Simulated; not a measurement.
# F4Re2Cl5, r2SCAN: a self-consistent calculation at fixed positions

Program: an electronic-structure code (development build), plane waves with its own PAW datasets. The cell is a known structure type with other elements put in, at an estimated volume, with no exact symmetry. It was generated, and needn't be a real material.

## Input

Lengths are in Å, energies in eV and positions fractional. Keys for the starting density, mixing and convergence are left out.

```yaml
crystal:
  lattice:
    - [5.98169254, 0.0, 0.0]
    - [-0.54298876, 6.20635772, 0.0]
    - [-1.44606876, 2.60651766, 7.49317686]
  atoms:
    - { symbol: F, position: [0.126, 0.462, 0.532] }
    - { symbol: Re, position: [0.3456, 0.5362, 0.4391] }
    - { symbol: Cl, position: [0.5956, 0.7019, 0.5981] }
    - { symbol: Cl, position: [0.9508, 0.0316, 0.2733] }
    - { symbol: Cl, position: [0.1546, 0.8725, 0.803] }
    - { symbol: F, position: [0.51, 0.291, 0.439] }
    - { symbol: Cl, position: [0.7808, 0.6601, 0.0717] }
    - { symbol: F, position: [0.856, 0.213, 0.848] }
    - { symbol: F, position: [0.311, 0.741, 0.209] }
    - { symbol: Re, position: [0.0, 0.0, 0.0] }
    - { symbol: Cl, position: [0.3276, 0.2342, 0.0077] }
kpoints:
  mp_grid: { grid: [3, 3, 3], shift: [0.0, 0.0, 0.0] }
magnetization:
  spin_polarized: false
scf:
  occupations: { method: fermi_dirac }
  lower_state_search: "off"
hamiltonian:
  pseudopotentials: { kind: paw }
  xc: r2scan
basis:
  ecutwfc: 500
```

## Result

- Free energy: -30416.6942 eV per cell, -2765.1540 eV per atom (its zero depends on the PAW datasets)
- Energy extrapolated to zero smearing: -30416.5038 eV per cell
- Valence electrons: 93
- k-points at the start of the run: 14
- Spin: not polarised

Electrons near each atom are the smooth valence density's integral over a sphere (radii in Å: F 0.96, Re 1.40, Cl 1.28). The spheres may overlap, only waves up to 11 Å⁻¹ are summed, and the values aren't ionic charges.

| Atom | Electrons |
|---|---|
| F 1 | 7.02 |
| Re 2 | 15.17 |
| Cl 3 | 6.26 |
| Cl 4 | 6.22 |
| Cl 5 | 6.21 |
| F 6 | 6.71 |
| Cl 7 | 6.21 |
| F 8 | 6.89 |
| F 9 | 6.77 |
| Re 10 | 14.36 |
| Cl 11 | 6.22 |

Long-wave Fourier components of the smooth valence density, as its integral over the cell times exp(-iG·r), in electrons:

| h k l | d, Å | Re | Im |
|---|---|---|---|
| 0 0 1 | 7.493 | 1.83 | -6.85 |
| 1 0 0 | 5.882 | 7.31 | -14.4 |
| 0 1 0 | 5.862 | -0.85 | 2.81 |
| 0 1 1 | 5.594 | 34.9 | 2.36 |
| 1 0 -1 | 5.034 | 29.2 | 3.78 |
| 1 -1 -1 | 4.388 | 6.05 | -10.6 |
| 1 0 1 | 4.305 | 15.7 | 15.4 |
| 1 -1 0 | 4.213 | 18.0 | 10.7 |
| 1 1 0 | 4.094 | 24.9 | 6.59 |
| 0 1 -1 | 4.020 | 22.8 | -3.90 |
| 1 1 1 | 3.786 | 11.8 | -17.2 |
| 0 1 2 | 3.768 | 3.15 | -7.01 |
| 0 0 2 | 3.747 | 20.3 | 7.13 |
| 1 -1 -2 | 3.468 | 19.9 | 2.90 |

This state isn't known to be the ground state.
